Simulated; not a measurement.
# Cu9La2, a composed functional: a self-consistent calculation at fixed positions

Program: an electronic-structure code (development build), plane waves with its own PAW datasets. The cell is a crystal's, with a point defect. It was generated, and needn't be a real material.

## Input

Lengths are in Å, energies in eV and positions fractional. Keys for the starting density, mixing and convergence are left out.

```yaml
crystal:
  lattice:
    - [-3.611229, 0.049921, 3.66907]
    - [3.604783, 0.083353, 3.662624]
    - [0.033433, 7.241947, 0.133274]
  atoms:
    - { symbol: Cu, position: [0.991984, 0.245565, 0.616053] }
    - { symbol: Cu, position: [0.481342, 0.746574, 0.134014] }
    - { symbol: Cu, position: [0.754735, 0.005934, 0.364498] }
    - { symbol: Cu, position: [0.260106, 0.994547, 0.379437] }
    - { symbol: Cu, position: [0.780724, 0.477298, 0.88607] }
    - { symbol: Cu, position: [0.988189, 0.743517, 0.629212] }
    - { symbol: Cu, position: [0.500242, 0.247405, 0.12044] }
    - { symbol: Cu, position: [0.013526, 0.50187, 0.251554] }
    - { symbol: Cu, position: [0.500236, 0.009211, 0.74829] }
    - { symbol: La, position: [0.00618, 0.004509, 0.99735] }
    - { symbol: La, position: [0.487662, 0.528339, 0.489276] }
kpoints:
  mp_grid: { grid: [4, 4, 3], shift: [0.5, 0.5, 0.5] }
magnetization:
  spin_polarized: false
scf:
  occupations: { method: fermi_dirac }
  lower_state_search: "off"
hamiltonian:
  pseudopotentials: { kind: paw }
  xc: { exchange: { b88: 0.18, slater: 0.82 }, correlation: pbe }
basis:
  ecutwfc: 420
```

## Result

- Free energy: -71009.1658 eV per cell, -6455.3787 eV per atom (its zero depends on the PAW datasets)
- Energy extrapolated to zero smearing: -71009.0800 eV per cell
- Valence electrons: 193
- k-points at the start of the run: 24
- Spin: not polarised

Electrons near each atom are the smooth valence density's integral over a sphere (radii in Å: Cu 1.40, La 1.40). The spheres may overlap, only waves up to 11 Å⁻¹ are summed, and the values aren't ionic charges.

| Atom | Electrons |
|---|---|
| Cu 1 | 18.55 |
| Cu 2 | 18.57 |
| Cu 3 | 18.61 |
| Cu 4 | 18.67 |
| Cu 5 | 18.46 |
| Cu 6 | 18.55 |
| Cu 7 | 18.56 |
| Cu 8 | 18.25 |
| Cu 9 | 18.22 |
| La 10 | 8.32 |
| La 11 | 8.33 |

Long-wave Fourier components of the smooth valence density, as its integral over the cell times exp(-iG·r), in electrons:

| h k l | d, Å | Re | Im |
|---|---|---|---|
| 0 0 1 | 7.238 | -12.5 | -15.3 |
| 1 0 0 | 5.147 | 2.71 | 14.7 |
| 0 1 0 | 5.136 | 17.1 | -2.19 |
| 0 1 1 | 4.254 | -19.7 | -4.20 |
| 1 0 1 | 4.233 | -44.7 | 27.2 |
| 1 0 -1 | 4.157 | -17.2 | -5.62 |
| 0 1 -1 | 4.127 | -25.3 | -2.03 |
| 1 1 0 | 3.664 | -19.6 | -14.0 |
| 0 0 2 | 3.619 | -19.9 | -14.8 |
| 1 -1 0 | 3.608 | -29.4 | -13.2 |
| 1 1 1 | 3.318 | 10.8 | -11.4 |
| 1 -1 -1 | 3.241 | -17.4 | -11.7 |
| 1 1 -1 | 3.222 | -8.68 | -5.04 |
| 1 -1 1 | 3.217 | 10.7 | -13.7 |

This state isn't known to be the ground state.
